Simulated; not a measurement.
# Rh4Er2, PBEsol with spin-orbit coupling: a self-consistent calculation at fixed positions

Program: an electronic-structure code (development build), plane waves with its own PAW datasets. The cell matches entry 1524817 of the Crystallography Open Database, at 1.048 times its volume per atom.

## Input

Lengths are in Å, energies in eV and positions fractional. Keys for the starting density, mixing and convergence are left out.

```yaml
crystal:
  lattice:
    - [0.0, 3.76766341, 3.76766341]
    - [3.76766341, 0.0, 3.76766341]
    - [3.76766341, 3.76766341, 0.0]
  atoms:
    - { symbol: Rh, position: [0.625, 0.625, 0.625], spin: 1, spin_axis: [-0.34582, -0.93577, 0.06885] }
    - { symbol: Rh, position: [0.125, 0.625, 0.625], spin: 1, spin_axis: [-0.34582, -0.93577, 0.06885] }
    - { symbol: Rh, position: [0.625, 0.625, 0.125], spin: 1, spin_axis: [-0.34582, -0.93577, 0.06885] }
    - { symbol: Rh, position: [0.625, 0.125, 0.625], spin: 1, spin_axis: [-0.34582, -0.93577, 0.06885] }
    - { symbol: Er, position: [0.0, 0.0, 0.0], spin: 3, spin_axis: [-0.34582, -0.93577, 0.06885] }
    - { symbol: Er, position: [0.25, 0.25, 0.25], spin: 3, spin_axis: [-0.34582, -0.93577, 0.06885] }
kpoints:
  mp_grid: { grid: [4, 4, 4], shift: [0.0, 0.0, 0.0] }
magnetization:
  noncollinear: true
  spin_orbit: true
scf:
  occupations: { method: fermi_dirac, width: 0.0344 }
hamiltonian:
  pseudopotentials: { kind: paw_fr }
  xc: pbesol
basis:
  ecutwfc: 420
```

## Result

- Free energy: -49340.4549 eV per cell, -8223.4091 eV per atom (its zero depends on the PAW datasets)
- Energy extrapolated to zero smearing: -49340.4260 eV per cell
- Valence electrons: 112
- k-points at the start of the run: 36
- Spin: spinor wavefunctions
- Total spin moment of the cell: about (2.6, -4.2, -0.3) μB

Electrons near each atom are the smooth valence density's integral over a sphere (radii in Å: Rh 1.40, Er 1.40). The spheres may overlap, only waves up to 11 Å⁻¹ are summed, and the values aren't ionic charges. The spin moments are the program's own, under a smooth weight round each atom that overlaps its neighbours', so an atom can show some of a neighbour's spin and they needn't add up to the total.

| Atom | Electrons | Spin moment (x, y, z), μB |
|---|---|---|
| Rh 1 | 16.35 | 0.03, -0.05, 0.00 |
| Rh 2 | 16.35 | 0.03, -0.05, 0.00 |
| Rh 3 | 16.35 | 0.03, -0.05, 0.00 |
| Rh 4 | 16.35 | 0.03, -0.05, 0.00 |
| Er 5 | 19.98 | 1.18, -1.94, -0.12 |
| Er 6 | 19.98 | 1.18, -1.94, -0.12 |

Long-wave Fourier components of the smooth valence density, as its integral over the cell times exp(-iG·r), in electrons:

| h k l | d, Å | Re | Im |
|---|---|---|---|
| 0 1 0 | 4.351 | -1.57 | 1.57 |
| 1 0 0 | 4.351 | -1.57 | 1.57 |
| 0 0 1 | 4.351 | -1.57 | 1.57 |
| 1 1 1 | 4.351 | -1.57 | -1.57 |
| 1 -1 0 | 2.664 | 26.4 | 0.00 |
| 1 2 1 | 2.664 | 26.5 | 0.00 |
| 2 1 1 | 2.664 | 26.5 | 0.00 |
| 0 1 -1 | 2.664 | 26.5 | 0.00 |
| 1 0 -1 | 2.664 | 26.5 | 0.00 |
| 1 1 2 | 2.664 | 26.4 | 0.00 |
| 0 2 1 | 2.272 | 22.9 | 22.9 |
| 2 0 1 | 2.272 | 22.9 | 22.9 |
| 1 1 -1 | 2.272 | 22.9 | -22.9 |
| 1 2 0 | 2.272 | 22.9 | 22.9 |

This state isn't known to be the ground state. An open f shell has many self-consistent states, and a run often ends in a higher one.
